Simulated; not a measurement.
# MnBr2, B3LYP: a self-consistent calculation at fixed positions

Program: an electronic-structure code (development build), plane waves with its own PAW datasets. The cell is strained, with displaced atoms. It was generated, and needn't be a real material.

## Input

Lengths are in Å, energies in eV and positions fractional. Keys for the starting density, mixing and convergence are left out.

```yaml
crystal:
  lattice:
    - [3.839601, 0.004229, 0.003082]
    - [-1.916138, 3.320885, -0.01463]
    - [0.004995, -0.02449, 6.210322]
  atoms:
    - { symbol: Mn, position: [0.041855, 0.982194, 0.977142], spin: 4.5 }
    - { symbol: Br, position: [0.354649, 0.675704, 0.227882] }
    - { symbol: Br, position: [0.49913, 0.259894, 0.776111] }
kpoints:
  mp_grid: { grid: [3, 3, 2], shift: [0, 0, 0] }
magnetization:
  spin_polarized: true
scf:
  occupations: { method: gaussian, width: 0.1453 }
hamiltonian:
  pseudopotentials: { kind: paw }
  xc: b3lyp
basis:
  ecutwfc: 420
```

## Result

The hybrid ran on the mesh above. Its free energy and density were then corrected to a 5×5×3 mesh, by adding the change that a BLYP run showed between the two meshes.

- Free energy: -9494.0832 eV per cell, -3164.6944 eV per atom (its zero depends on the PAW datasets)
- Valence electrons: 29
- k-points at the start of the run: 10
- Spin: collinear
- Total spin moment of the cell: about 5.0 μB

Electrons near each atom are the smooth valence density's integral over a sphere (radii in Å: Mn 1.40, Br 1.40). The spheres may overlap, only waves up to 11 Å⁻¹ are summed, and the values aren't ionic charges. The spin moments are the program's own, from other spheres that don't overlap.

| Atom | Electrons | Spin moment, μB |
|---|---|---|
| Mn 1 | 14.48 | 3.83 |
| Br 2 | 6.16 | 0.12 |
| Br 3 | 6.60 | 0.09 |

Long-wave Fourier components of the smooth valence density, as its integral over the cell times exp(-iG·r), in electrons:

| h k l | d, Å | Re | Im |
|---|---|---|---|
| 0 0 1 | 6.210 | 15.0 | 1.85 |
| 1 0 0 | 3.328 | 4.95 | -5.67 |
| 0 1 0 | 3.323 | 9.10 | 0.82 |
| 1 -1 0 | 3.321 | 8.89 | -4.35 |
| 0 0 2 | 3.105 | 4.30 | 3.16 |
| 0 1 -1 | 2.939 | 4.78 | -1.55 |
| 1 0 -1 | 2.936 | 10.7 | -3.35 |
| 1 -1 1 | 2.935 | 15.0 | -1.08 |
| 1 0 1 | 2.930 | 7.26 | -2.67 |
| 1 -1 -1 | 2.922 | 3.53 | -6.58 |
| 0 1 1 | 2.920 | 14.8 | 3.52 |
| 0 1 -2 | 2.278 | 8.16 | -1.55 |
| 1 -1 2 | 2.274 | 9.92 | -0.37 |
| 1 0 -2 | 2.273 | 9.64 | -3.18 |

This state isn't known to be the ground state.
